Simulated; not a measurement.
# HgS4Cd, a composed functional: a self-consistent calculation at fixed positions

Program: an electronic-structure code (development build), plane waves with its own PAW datasets. The cell is a slab in vacuum. It was generated, and needn't be a real material.

## Input

Lengths are in Å, energies in eV and positions fractional. Keys for the starting density, mixing and convergence are left out.

```yaml
crystal:
  lattice:
    - [8.450313, 0.0, 0.0]
    - [-1.019222, -4.249564, 0.0]
    - [0.0, 0.0, 15.85079]
  atoms:
    - { symbol: Hg, position: [0.939896, 0.610705, 0.455933] }
    - { symbol: S, position: [0.018681, 0.377301, 0.06011] }
    - { symbol: S, position: [0.237032, 0.434355, 0.446157] }
    - { symbol: S, position: [0.952989, 0.888663, 0.293872] }
    - { symbol: S, position: [0.667026, 0.144306, 0.447564] }
    - { symbol: Cd, position: [0.476115, 0.093463, 0.18954] }
kpoints:
  mp_grid: { grid: [3, 4, 1], shift: [0.5, 0.5, 0.0] }
magnetization:
  spin_polarized: false
scf:
  occupations: { method: methfessel_paxton, width: 0.2663 }
  lower_state_search: "off"
hamiltonian:
  pseudopotentials: { kind: paw }
  xc: { exchange: r2scan, correlation: pbe }
basis:
  ecutwfc: 500
```

## Result

- Free energy: -25703.8516 eV per cell, -4283.9753 eV per atom (its zero depends on the PAW datasets)
- Energy extrapolated to zero smearing: -25703.7988 eV per cell
- Valence electrons: 64
- k-points at the start of the run: 6
- Spin: not polarised

Electrons near each atom are the smooth valence density's integral over a sphere (radii in Å: Hg 1.40, S 1.32, Cd 1.40). The spheres may overlap, only waves up to 11 Å⁻¹ are summed, and the values aren't ionic charges.

| Atom | Electrons |
|---|---|
| Hg 1 | 18.31 |
| S 2 | 4.75 |
| S 3 | 4.82 |
| S 4 | 4.79 |
| S 5 | 4.85 |
| Cd 6 | 18.43 |

Long-wave Fourier components of the smooth valence density, as its integral over the cell times exp(-iG·r), in electrons:

| h k l | d, Å | Re | Im |
|---|---|---|---|
| 0 0 1 | 15.851 | -18.8 | -35.1 |
| 1 0 0 | 8.217 | 7.12 | 4.27 |
| 0 0 2 | 7.925 | 9.97 | 2.80 |
| 1 0 1 | 7.295 | -17.0 | -1.72 |
| 1 0 -1 | 7.295 | -17.6 | -13.9 |
| 1 0 2 | 5.705 | 18.2 | 23.5 |
| 1 0 -2 | 5.705 | 29.9 | -13.0 |
| 0 0 3 | 5.284 | -26.4 | -14.1 |
| 1 0 3 | 4.444 | 13.8 | -18.0 |
| 1 0 -3 | 4.444 | 6.59 | 16.3 |
| 0 1 0 | 4.250 | 0.40 | -3.93 |
| 1 -1 0 | 4.195 | -20.6 | -18.4 |
| 2 0 0 | 4.109 | 27.1 | 12.3 |
| 0 1 1 | 4.105 | 8.29 | -21.8 |

This state isn't known to be the ground state.
